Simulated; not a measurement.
# Ag2Be4, r2SCAN: a self-consistent calculation at fixed positions

Program: an electronic-structure code (development build), plane waves with its own PAW datasets. The cell is strained, with displaced atoms. It was generated, and needn't be a real material.

## Input

Lengths are in Å, energies in eV and positions fractional. Keys for the starting density, mixing and convergence are left out.

```yaml
crystal:
  lattice:
    - [0.049185, 3.271517, 3.209093]
    - [3.143301, 0.120705, 3.137573]
    - [3.209605, 3.266302, 0.054401]
  atoms:
    - { symbol: Ag, position: [0.037414, 0.03483, 0.992172] }
    - { symbol: Ag, position: [0.18416, 0.275346, 0.290059] }
    - { symbol: Be, position: [0.604173, 0.573229, 0.685358] }
    - { symbol: Be, position: [0.129926, 0.638718, 0.690467] }
    - { symbol: Be, position: [0.58102, 0.660391, 0.228402] }
    - { symbol: Be, position: [0.544412, 0.102874, 0.674822] }
kpoints:
  mp_grid: { grid: [5, 5, 5], shift: [0.5, 0.0, 0.0] }
magnetization:
  spin_polarized: false
scf:
  occupations: { method: gaussian, width: 0.0103 }
  lower_state_search: "off"
hamiltonian:
  pseudopotentials: { kind: paw }
  xc: r2scan
basis:
  ecutwfc: 500
```

## Result

- Free energy: -15579.4830 eV per cell, -2596.5805 eV per atom (its zero depends on the PAW datasets)
- Energy extrapolated to zero smearing: -15579.4830 eV per cell
- Valence electrons: 46
- k-points at the start of the run: 63
- Spin: not polarised

Electrons near each atom are the smooth valence density's integral over a sphere (radii in Å: Ag 1.40, Be 1.31). The spheres may overlap, only waves up to 11 Å⁻¹ are summed, and the values aren't ionic charges.

| Atom | Electrons |
|---|---|
| Ag 1 | 18.50 |
| Ag 2 | 18.47 |
| Be 3 | 2.27 |
| Be 4 | 2.30 |
| Be 5 | 2.22 |
| Be 6 | 2.38 |

Long-wave Fourier components of the smooth valence density, as its integral over the cell times exp(-iG·r), in electrons:

| h k l | d, Å | Re | Im |
|---|---|---|---|
| 1 1 1 | 3.743 | 11.5 | 8.23 |
| 1 0 0 | 3.668 | 17.8 | -15.9 |
| 0 0 1 | 3.660 | 9.68 | -11.5 |
| 0 1 0 | 3.559 | 10.3 | -15.7 |
| 1 0 1 | 3.205 | 0.55 | -4.68 |
| 0 1 1 | 3.150 | 1.24 | 2.81 |
| 1 1 0 | 3.144 | -0.88 | -9.11 |
| 2 1 1 | 2.291 | 16.9 | -1.76 |
| 1 1 2 | 2.289 | 18.9 | -5.84 |
| 1 0 -1 | 2.233 | 16.7 | 3.25 |
| 1 2 1 | 2.218 | 17.1 | -7.38 |
| 1 -1 0 | 2.207 | 17.4 | 4.97 |
| 0 1 -1 | 2.201 | 18.5 | -1.64 |
| 2 1 2 | 1.967 | 7.95 | -12.5 |

This state isn't known to be the ground state.
